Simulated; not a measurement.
# O6Sr2GdRe, a composed functional: a self-consistent calculation at fixed positions

Program: an electronic-structure code (development build), plane waves with its own PAW datasets. The cell is a slab in vacuum. It was generated, and needn't be a real material.

## Input

Lengths are in Å, energies in eV and positions fractional. Keys for the starting density, mixing and convergence are left out.

```yaml
crystal:
  lattice:
    - [5.668317, 0.0, 0.0]
    - [-2.532502, 5.240475, 0.0]
    - [0.0, 0.0, 20.61970762]
  atoms:
    - { symbol: O, position: [0.277051, 0.215173, 0.41222699] }
    - { symbol: O, position: [0.404107, 0.04907, 0.5294513] }
    - { symbol: O, position: [0.927966, 0.559762, 0.52598441] }
    - { symbol: O, position: [0.790241, 0.716737, 0.41228539] }
    - { symbol: O, position: [0.784692, 0.208222, 0.41236299] }
    - { symbol: O, position: [0.411368, 0.547815, 0.5296626] }
    - { symbol: Sr, position: [0.291459, 0.720227, 0.41260042] }
    - { symbol: Sr, position: [0.921543, 0.04531, 0.52970179] }
    - { symbol: Gd, position: [0.598204, 0.382538, 0.47127789] }
    - { symbol: Re, position: [0.225103, 0.719035, 0.58777301] }
kpoints:
  mp_grid: { grid: [4, 4, 1], shift: [0.0, 0.5, 0.0] }
magnetization:
  spin_polarized: false
scf:
  occupations: { method: fermi_dirac }
  lower_state_search: "off"
hamiltonian:
  pseudopotentials: { kind: paw }
  xc:
    exchange: { pbe: { weight: 1.0, kappa: 0.655, mu: 0.2324 } }
    correlation: pbesol
efield:
  axis: 3
  dipole_correction: true
basis:
  ecutwfc: 420
```

## Result

- Free energy: -30766.2754 eV per cell, -3076.6275 eV per atom (its zero depends on the PAW datasets)
- Energy extrapolated to zero smearing: -30765.8900 eV per cell
- Valence electrons: 89
- k-points at the start of the run: 8
- Spin: not polarised

Electrons near each atom are the smooth valence density's integral over a sphere (radii in Å: O 0.95, Sr 1.40, Gd 1.40, Re 1.40). The spheres may overlap, only waves up to 11 Å⁻¹ are summed, and the values aren't ionic charges.

| Atom | Electrons |
|---|---|
| O 1 | 5.48 |
| O 2 | 5.59 |
| O 3 | 5.66 |
| O 4 | 5.47 |
| O 5 | 5.44 |
| O 6 | 5.59 |
| Sr 7 | 7.91 |
| Sr 8 | 7.95 |
| Gd 9 | 16.61 |
| Re 10 | 13.41 |

Long-wave Fourier components of the smooth valence density, as its integral over the cell times exp(-iG·r), in electrons:

| h k l | d, Å | Re | Im |
|---|---|---|---|
| 0 0 1 | 20.620 | -80.8 | -5.01 |
| 0 0 2 | 10.310 | 59.4 | 8.04 |
| 0 0 3 | 6.873 | -32.2 | -7.68 |
| 0 1 0 | 5.240 | -11.2 | 3.45 |
| 0 0 4 | 5.155 | 7.62 | 3.71 |
| 1 0 0 | 5.104 | -8.09 | -5.01 |
| 0 1 1 | 5.079 | 3.59 | -0.71 |
| 0 1 -1 | 5.079 | 17.7 | -2.56 |
| 1 0 1 | 4.954 | 15.2 | 6.45 |
| 1 0 -1 | 4.954 | 1.09 | -0.11 |
| 1 -1 0 | 4.864 | -7.90 | -11.9 |
| 1 -1 1 | 4.734 | 3.78 | 6.03 |
| 1 -1 -1 | 4.734 | 8.43 | 17.5 |
| 0 1 2 | 4.672 | 2.81 | -5.03 |

This state isn't known to be the ground state.
